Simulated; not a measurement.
# Ba2H2Cl2Dy2Ge6, PBE +U: a self-consistent calculation at fixed positions

Program: an electronic-structure code (development build), plane waves with its own PAW datasets. The cell is a stack of two films. It was generated, and needn't be a real material.

## Input

Lengths are in Å, energies in eV and positions fractional. Keys for the starting density, mixing and convergence are left out.

```yaml
crystal:
  lattice:
    - [4.223764, 0.018677, -0.016114]
    - [0.018953, 4.203476, -0.001133]
    - [-0.070263, -0.004867, 18.458704]
  atoms:
    - { symbol: Ba, position: [0.146011, 0.382859, 0.313405] }
    - { symbol: Ba, position: [0.661312, 0.874099, 0.12781] }
    - { symbol: H, position: [0.1846, 0.857397, 0.217829] }
    - { symbol: H, position: [0.649755, 0.374227, 0.222662] }
    - { symbol: Cl, position: [0.147489, 0.371126, 0.066549] }
    - { symbol: Cl, position: [0.661396, 0.892723, 0.371543] }
    - { symbol: Dy, position: [0.064275, 0.243011, 0.547139] }
    - { symbol: Dy, position: [0.58236, 0.719435, 0.888112] }
    - { symbol: Ge, position: [0.090832, 0.218598, 0.929206] }
    - { symbol: Ge, position: [0.584239, 0.732816, 0.497467] }
    - { symbol: Ge, position: [0.094079, 0.739426, 0.66145] }
    - { symbol: Ge, position: [0.5883, 0.238065, 0.762526] }
    - { symbol: Ge, position: [0.086482, 0.726141, 0.768825] }
    - { symbol: Ge, position: [0.573161, 0.212201, 0.662829] }
kpoints:
  mp_grid: { grid: [4, 4, 1], shift: [0.0, 0.0, 0.0] }
magnetization:
  spin_polarized: false
scf:
  occupations: { method: fermi_dirac }
hamiltonian:
  pseudopotentials: { kind: paw }
  xc: pbe
  hubbard:
    projectors: all-electron-ortho-atomic
    sites: [{ species: Dy, l: f, u_eff: 4.8 }]
basis:
  ecutwfc: 420
```

## Result

- Free energy: -61062.8611 eV per cell, -4361.6329 eV per atom (its zero depends on the PAW datasets)
- Energy extrapolated to zero smearing: -61062.7254 eV per cell
- Valence electrons: 160
- k-points at the start of the run: 10
- Spin: not polarised

Electrons near each atom are the smooth valence density's integral over a sphere (radii in Å: Ba 1.40, H 0.66, Cl 1.28, Dy 1.40, Ge 1.40). The spheres may overlap, only waves up to 11 Å⁻¹ are summed, and the values aren't ionic charges.

| Atom | Electrons |
|---|---|
| Ba 1 | 7.36 |
| Ba 2 | 7.35 |
| H 3 | 0.63 |
| H 4 | 0.63 |
| Cl 5 | 6.24 |
| Cl 6 | 6.27 |
| Dy 7 | 17.95 |
| Dy 8 | 17.95 |
| Ge 9 | 12.70 |
| Ge 10 | 12.74 |
| Ge 11 | 13.32 |
| Ge 12 | 13.59 |
| Ge 13 | 13.29 |
| Ge 14 | 13.65 |

Eigenvalues of the Hubbard occupation matrices (for one spin):

- Dy 7 4f: 0.00 0.00 0.94 0.98 0.99 0.99 0.99
- Dy 8 4f: 0.00 0.00 0.95 0.98 0.98 0.99 1.00

Long-wave Fourier components of the smooth valence density, as its integral over the cell times exp(-iG·r), in electrons:

| h k l | d, Å | Re | Im |
|---|---|---|---|
| 0 0 1 | 18.458 | -12.1 | 49.8 |
| 0 0 2 | 9.229 | -1.87 | -1.30 |
| 0 0 3 | 6.153 | -5.45 | 8.54 |
| 0 0 4 | 4.615 | -2.69 | 2.49 |
| 1 0 0 | 4.223 | 0.48 | 0.41 |
| 0 1 0 | 4.203 | -0.05 | -0.18 |
| 1 0 -1 | 4.124 | -4.47 | 0.15 |
| 1 0 1 | 4.110 | -2.18 | -1.89 |
| 0 1 -1 | 4.099 | -2.18 | 4.03 |
| 0 1 1 | 4.098 | -2.40 | 3.50 |
| 1 0 -2 | 3.852 | 12.8 | 10.3 |
| 1 0 2 | 3.829 | -0.26 | -13.4 |
| 0 1 -2 | 3.826 | 14.9 | -2.10 |
| 0 1 2 | 3.825 | -14.1 | -9.24 |

This state isn't known to be the ground state.
